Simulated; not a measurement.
# H8Ru2Pd4, a composed functional: a self-consistent calculation at fixed positions

Program: an electronic-structure code (development build), plane waves with its own PAW datasets. The cell is a known structure type with other elements put in, then strained and with its atoms displaced. It was generated, and needn't be a real material.

## Input

Lengths are in Å, energies in eV and positions fractional. Keys for the starting density, mixing and convergence are left out.

```yaml
crystal:
  lattice:
    - [3.446016, 4.090328, 0.003568]
    - [3.462574, -4.104118, 0.005659]
    - [-0.006354, 0.001199, -4.760499]
  atoms:
    - { symbol: H, position: [0.277183, 0.716155, 0.503824] }
    - { symbol: H, position: [0.728208, 0.267274, 0.015113] }
    - { symbol: H, position: [0.712559, 0.282146, 0.495773] }
    - { symbol: H, position: [0.280241, 0.724106, 0.990115] }
    - { symbol: Ru, position: [0.128033, 0.871934, 0.746939] }
    - { symbol: Ru, position: [0.873355, 0.132936, 0.246448] }
    - { symbol: H, position: [0.881394, 0.662019, 0.752147] }
    - { symbol: H, position: [0.12427, 0.33949, 0.242857] }
    - { symbol: H, position: [0.655136, 0.877969, 0.250373] }
    - { symbol: H, position: [0.347521, 0.127894, 0.742437] }
    - { symbol: Pd, position: [0.657352, 0.92132, 0.734446] }
    - { symbol: Pd, position: [0.340596, 0.064974, 0.250854] }
    - { symbol: Pd, position: [0.937814, 0.649645, 0.251675] }
    - { symbol: Pd, position: [0.073545, 0.355382, 0.751452] }
kpoints:
  mp_grid: { grid: [4, 4, 4], shift: [0.5, 0.0, 0.0] }
magnetization:
  spin_polarized: false
scf:
  occupations: { method: fermi_dirac, width: 0.0157 }
  lower_state_search: "off"
hamiltonian:
  pseudopotentials: { kind: paw }
  xc: { exchange: r2scan, correlation: pbesol }
basis:
  ecutwfc: 500
```

## Result

- Free energy: -39897.6304 eV per cell, -2849.8307 eV per atom (its zero depends on the PAW datasets)
- Energy extrapolated to zero smearing: -39897.6271 eV per cell
- Valence electrons: 112
- k-points at the start of the run: 32
- Spin: not polarised

Electrons near each atom are the smooth valence density's integral over a sphere (radii in Å: H 0.66, Ru 1.40, Pd 1.40). The spheres may overlap, only waves up to 11 Å⁻¹ are summed, and the values aren't ionic charges.

| Atom | Electrons |
|---|---|
| H 1 | 0.65 |
| H 2 | 0.71 |
| H 3 | 0.63 |
| H 4 | 0.65 |
| Ru 5 | 15.69 |
| Ru 6 | 15.72 |
| H 7 | 0.74 |
| H 8 | 0.73 |
| H 9 | 0.69 |
| H 10 | 0.69 |
| Pd 11 | 17.25 |
| Pd 12 | 17.28 |
| Pd 13 | 17.27 |
| Pd 14 | 17.25 |

Long-wave Fourier components of the smooth valence density, as its integral over the cell times exp(-iG·r), in electrons:

| h k l | d, Å | Re | Im |
|---|---|---|---|
| 0 1 0 | 5.292 | 27.2 | 1.17 |
| 1 0 0 | 5.271 | 29.6 | -1.20 |
| 0 0 1 | 4.761 | -1.51 | -0.10 |
| 1 -1 0 | 4.097 | -13.2 | 0.28 |
| 0 1 -1 | 3.543 | 5.87 | -0.49 |
| 1 0 -1 | 3.536 | -4.23 | -0.21 |
| 0 1 1 | 3.535 | -8.06 | -1.77 |
| 1 0 1 | 3.530 | 5.93 | -1.30 |
| 1 1 0 | 3.454 | -22.7 | -0.22 |
| 1 -1 1 | 3.106 | -24.6 | 1.28 |
| 1 -1 -1 | 3.105 | 24.7 | -1.89 |
| 1 1 -1 | 2.799 | 2.34 | 0.45 |
| 1 1 1 | 2.792 | -0.24 | -1.71 |
| 0 2 0 | 2.646 | 3.11 | 1.29 |

This state isn't known to be the ground state.
